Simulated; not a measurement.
# GeCl, a composed functional: a self-consistent calculation at fixed positions

Program: an electronic-structure code (development build), plane waves with its own PAW datasets. The cell is a known structure type with other elements put in, at an estimated volume. It was generated, and needn't be a real material.

## Input

Lengths are in Å, energies in eV and positions fractional. Keys for the starting density, mixing and convergence are left out.

```yaml
crystal:
  lattice:
    - [3.470059, 0.0, 0.0]
    - [0.0, 3.470059, 0.0]
    - [0.0, 0.0, 3.470059]
  atoms:
    - { symbol: Ge, position: [0.0, 0.0, 0.0] }
    - { symbol: Cl, position: [0.5, 0.5, 0.5] }
kpoints:
  mp_grid: { grid: [5, 5, 5], shift: [0.5, 0.5, 0.5] }
magnetization:
  spin_polarized: false
scf:
  occupations: { method: fermi_dirac }
  lower_state_search: "off"
hamiltonian:
  pseudopotentials: { kind: paw }
  xc: { exchange: { rpbe: 0.89, b88: 0.11 }, correlation: vwn5 }
basis:
  ecutwfc: 420
```

## Result

- Free energy: -5438.4028 eV per cell, -2719.2014 eV per atom (its zero depends on the PAW datasets)
- Energy extrapolated to zero smearing: -5438.3740 eV per cell
- Valence electrons: 21
- k-points at the start of the run: 10
- Spin: not polarised

Electrons near each atom are the smooth valence density's integral over a sphere (radii in Å: Ge 1.40, Cl 1.28). The spheres may overlap, only waves up to 11 Å⁻¹ are summed, and the values aren't ionic charges.

| Atom | Electrons |
|---|---|
| Ge 1 | 12.35 |
| Cl 2 | 6.24 |

Long-wave Fourier components of the smooth valence density, as its integral over the cell times exp(-iG·r), in electrons:

| h k l | d, Å | Re | Im |
|---|---|---|---|
| 0 0 1 | 3.470 | 6.09 | 0.00 |
| 0 1 0 | 3.470 | 6.09 | 0.00 |
| 1 0 0 | 3.470 | 6.09 | 0.00 |
| 0 1 1 | 2.454 | 11.0 | 0.00 |
| 0 1 -1 | 2.454 | 11.0 | 0.00 |
| 1 0 1 | 2.454 | 11.0 | 0.00 |
| 1 0 -1 | 2.454 | 11.0 | 0.00 |
| 1 1 0 | 2.454 | 11.0 | 0.00 |
| 1 -1 0 | 2.454 | 11.0 | 0.00 |
| 1 1 1 | 2.003 | 5.94 | 0.00 |
| 1 1 -1 | 2.003 | 5.94 | 0.00 |
| 1 -1 1 | 2.003 | 5.94 | 0.00 |
| 1 -1 -1 | 2.003 | 5.94 | 0.00 |
| 0 0 2 | 1.735 | 7.24 | 0.00 |

This state isn't known to be the ground state.
